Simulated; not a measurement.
# Pb2Ti2O6, r2SCAN +U: a self-consistent calculation at fixed positions

Program: an electronic-structure code (development build), plane waves with its own PAW datasets. The cell matches entry 2107524 of the Crystallography Open Database, at 1.034 times its volume per atom.

## Input

Lengths are in Å, energies in eV and positions fractional. Keys for the starting density, mixing and convergence are left out.

```yaml
crystal:
  lattice:
    - [3.96508605, 3.96508605, 0.0]
    - [0.0, 3.96508605, 4.14852096]
    - [3.96508605, 0.0, 4.14852096]
  atoms:
    - { symbol: Pb, position: [0.0, 0.0, 0.0] }
    - { symbol: Pb, position: [0.5, 0.5, 0.5] }
    - { symbol: Ti, position: [0.23375, 0.26625, 0.26625] }
    - { symbol: Ti, position: [0.73375, 0.76625, 0.76625] }
    - { symbol: O, position: [0.452, 0.048, 0.048] }
    - { symbol: O, position: [0.952, 0.548, 0.548] }
    - { symbol: O, position: [0.452, 0.548, 0.048] }
    - { symbol: O, position: [0.952, 0.048, 0.548] }
    - { symbol: O, position: [0.452, 0.048, 0.548] }
    - { symbol: O, position: [0.952, 0.548, 0.048] }
kpoints:
  mp_grid: { grid: [4, 4, 4], shift: [0.0, 0.5, 0.5] }
magnetization:
  spin_polarized: true
scf:
  occupations: { method: gaussian, width: 0.0125 }
hamiltonian:
  pseudopotentials: { kind: paw }
  xc: r2scan
  hubbard:
    projectors: all-electron-ortho-atomic
    sites: [{ species: Ti, l: d, u_eff: 3.5 }]
basis:
  ecutwfc: 500
```

## Result

- Free energy: -32265.8202 eV per cell, -3226.5820 eV per atom (its zero depends on the PAW datasets)
- Energy extrapolated to zero smearing: -32265.8202 eV per cell
- Valence electrons: 88
- k-points at the start of the run: 11
- Spin: collinear, with every site's spin moment under 0.01 μB

Electrons near each atom are the smooth valence density's integral over a sphere (radii in Å: Pb 1.40, Ti 1.40, O 0.95). The spheres may overlap, only waves up to 11 Å⁻¹ are summed, and the values aren't ionic charges.

| Atom | Electrons |
|---|---|
| Pb 1 | 11.77 |
| Pb 2 | 11.77 |
| Ti 3 | 11.66 |
| Ti 4 | 11.66 |
| O 5 | 5.72 |
| O 6 | 5.72 |
| O 7 | 5.73 |
| O 8 | 5.73 |
| O 9 | 5.73 |
| O 10 | 5.73 |

Long-wave Fourier components of the smooth valence density, as its integral over the cell times exp(-iG·r), in electrons:

| h k l | d, Å | Re | Im |
|---|---|---|---|
| 0 1 1 | 4.149 | -6.42 | 9.35 |
| 1 0 1 | 3.965 | -8.55 | 0.00 |
| 1 1 0 | 3.965 | -8.55 | 0.00 |
| 1 0 -1 | 2.866 | 20.3 | -2.23 |
| 1 1 2 | 2.866 | 20.3 | 2.23 |
| 1 2 1 | 2.866 | 20.3 | 2.23 |
| 1 -1 0 | 2.866 | 20.3 | -2.23 |
| 0 1 -1 | 2.804 | 18.5 | 0.00 |
| 2 1 1 | 2.804 | 18.5 | 0.00 |
| 0 0 2 | 2.323 | 18.0 | -10.3 |
| 0 2 0 | 2.323 | 18.0 | -10.3 |
| 2 0 0 | 2.323 | 18.0 | 10.3 |
| 2 2 2 | 2.323 | 18.0 | -10.3 |
| 0 2 2 | 2.074 | 25.0 | -22.0 |

This state isn't known to be the ground state.
